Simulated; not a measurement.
# H8Nd2Si2, PBE: a self-consistent calculation at fixed positions

Program: an electronic-structure code (development build), plane waves with its own PAW datasets. The cell is a known structure type with other elements put in, then strained and with its atoms displaced. It was generated, and needn't be a real material.

## Input

Lengths are in Å, energies in eV and positions fractional. Keys for the starting density, mixing and convergence are left out.

```yaml
crystal:
  lattice:
    - [-7.56084, 0.080461, -0.125115]
    - [0.084435, -3.107041, 3.247097]
    - [0.018226, 3.147899, 3.288072]
  atoms:
    - { symbol: H, position: [0.750821, 0.195347, 0.758182] }
    - { symbol: H, position: [0.255989, 0.761804, 0.179286] }
    - { symbol: Nd, position: [0.005562, 0.01303, 0.01792] }
    - { symbol: Nd, position: [0.498868, 0.001546, 0.002316] }
    - { symbol: Si, position: [0.750675, 0.015793, 0.493673] }
    - { symbol: Si, position: [0.246447, 0.491012, 0.01195] }
    - { symbol: H, position: [0.908044, 0.824986, 0.472928] }
    - { symbol: H, position: [0.09699, 0.480371, 0.836283] }
    - { symbol: H, position: [0.587343, 0.832447, 0.477312] }
    - { symbol: H, position: [0.403251, 0.476845, 0.808079] }
    - { symbol: H, position: [0.748434, 0.226273, 0.251588] }
    - { symbol: H, position: [0.255377, 0.262668, 0.237845] }
kpoints:
  mp_grid: { grid: [3, 4, 4], shift: [0.0, 0.5, 0.5] }
magnetization:
  spin_polarized: false
scf:
  occupations: { method: fermi_dirac }
  lower_state_search: "off"
hamiltonian:
  pseudopotentials: { kind: paw }
  xc: pbe
basis:
  ecutwfc: 420
```

## Result

- Free energy: -16055.4956 eV per cell, -1337.9580 eV per atom (its zero depends on the PAW datasets)
- Energy extrapolated to zero smearing: -16054.9459 eV per cell
- Valence electrons: 44
- k-points at the start of the run: 24
- Spin: not polarised

Electrons near each atom are the smooth valence density's integral over a sphere (radii in Å: H 0.66, Nd 1.40, Si 1.40). The spheres may overlap, only waves up to 11 Å⁻¹ are summed, and the values aren't ionic charges.

| Atom | Electrons |
|---|---|
| H 1 | 0.75 |
| H 2 | 0.77 |
| Nd 3 | 11.68 |
| Nd 4 | 11.66 |
| Si 5 | 4.36 |
| Si 6 | 4.50 |
| H 7 | 0.72 |
| H 8 | 0.79 |
| H 9 | 0.74 |
| H 10 | 0.71 |
| H 11 | 0.77 |
| H 12 | 0.76 |

Long-wave Fourier components of the smooth valence density, as its integral over the cell times exp(-iG·r), in electrons:

| h k l | d, Å | Re | Im |
|---|---|---|---|
| 1 0 0 | 7.557 | 0.00 | -0.60 |
| 0 0 1 | 4.548 | 18.9 | -1.88 |
| 0 1 0 | 4.487 | 18.7 | -1.62 |
| 1 -1 0 | 3.924 | -0.77 | 5.71 |
| 1 0 -1 | 3.908 | 0.69 | -4.84 |
| 1 0 1 | 3.885 | -0.53 | -6.52 |
| 1 1 0 | 3.796 | 0.53 | 4.22 |
| 2 0 0 | 3.778 | 11.1 | -0.45 |
| 0 1 1 | 3.266 | 10.8 | -3.89 |
| 0 1 -1 | 3.127 | 10.0 | 0.39 |
| 1 -1 -1 | 3.034 | -0.21 | 0.88 |
| 1 1 1 | 2.963 | -0.21 | -1.34 |
| 2 -1 0 | 2.946 | 12.3 | -1.53 |
| 2 0 -1 | 2.916 | 11.7 | -1.32 |

This state isn't known to be the ground state.
